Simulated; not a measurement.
# Re2Li4O6, r2SCAN: a self-consistent calculation at fixed positions

Program: an electronic-structure code (development build), plane waves with its own PAW datasets. The cell is strained, with displaced atoms. It was generated, and needn't be a real material.

## Input

Lengths are in Å, energies in eV and positions fractional. Keys for the starting density, mixing and convergence are left out.

```yaml
crystal:
  lattice:
    - [5.084557, -0.083914, -0.083491]
    - [-2.61495, 4.421582, -0.023341]
    - [-2.649292, 1.427304, 4.968521]
  atoms:
    - { symbol: Re, position: [0.99533, 0.997255, 0.996349] }
    - { symbol: Re, position: [0.503101, 0.497985, 0.506834] }
    - { symbol: Li, position: [0.313712, 0.695252, 0.930735] }
    - { symbol: Li, position: [0.818064, 0.186024, 0.44131] }
    - { symbol: Li, position: [0.162046, 0.824998, 0.511622] }
    - { symbol: Li, position: [0.667355, 0.332762, 0.003648] }
    - { symbol: O, position: [0.897317, 0.730365, 0.768214] }
    - { symbol: O, position: [0.271704, 0.399288, 0.76708] }
    - { symbol: O, position: [0.601216, 0.097773, 0.769098] }
    - { symbol: O, position: [0.758049, 0.597772, 0.267194] }
    - { symbol: O, position: [0.106959, 0.238603, 0.262234] }
    - { symbol: O, position: [0.389169, 0.898802, 0.26148] }
kpoints:
  mp_grid: { grid: [5, 4, 4], shift: [0.0, 0.5, 0.0] }
magnetization:
  spin_polarized: false
scf:
  occupations: { method: fermi_dirac, width: 0.0111 }
  lower_state_search: "off"
hamiltonian:
  pseudopotentials: { kind: paw }
  xc: r2scan
basis:
  ecutwfc: 500
```

## Result

- Free energy: -25998.2010 eV per cell, -2166.5167 eV per atom (its zero depends on the PAW datasets)
- Energy extrapolated to zero smearing: -25998.1994 eV per cell
- Valence electrons: 78
- k-points at the start of the run: 40
- Spin: not polarised

Electrons near each atom are the smooth valence density's integral over a sphere (radii in Å: Re 1.40, Li 1.40, O 0.95). The spheres may overlap, only waves up to 11 Å⁻¹ are summed, and the values aren't ionic charges.

| Atom | Electrons |
|---|---|
| Re 1 | 13.90 |
| Re 2 | 13.92 |
| Li 3 | 3.66 |
| Li 4 | 3.49 |
| Li 5 | 3.70 |
| Li 6 | 3.83 |
| O 7 | 5.80 |
| O 8 | 5.75 |
| O 9 | 5.77 |
| O 10 | 5.74 |
| O 11 | 5.76 |
| O 12 | 5.74 |

Long-wave Fourier components of the smooth valence density, as the integral over the cell of the density times exp(-iG·r), in electrons:

| h k l | d, Å | Re | Im |
|---|---|---|---|
| 0 0 1 | 4.945 | 0.41 | 0.95 |
| 1 -1 -1 | 4.288 | 0.03 | -0.02 |
| 0 1 0 | 4.233 | -0.30 | 0.13 |
| 1 0 0 | 4.109 | -0.31 | 0.20 |
| 1 0 -1 | 3.814 | 16.6 | 2.10 |
| 1 -1 0 | 3.799 | 16.8 | -2.37 |
| 0 1 1 | 3.719 | 16.3 | -1.64 |
| 0 1 -1 | 2.873 | 12.6 | 1.31 |
| 1 -1 -2 | 2.871 | 11.7 | 1.31 |
| 1 0 1 | 2.757 | 10.9 | -1.30 |
| 1 -2 -1 | 2.568 | 9.03 | -0.09 |
| 2 -1 -1 | 2.540 | 8.08 | -0.11 |
| 1 0 -2 | 2.499 | 0.79 | 0.13 |
| 1 1 0 | 2.494 | 8.49 | 0.13 |

This state isn't known to be the ground state.
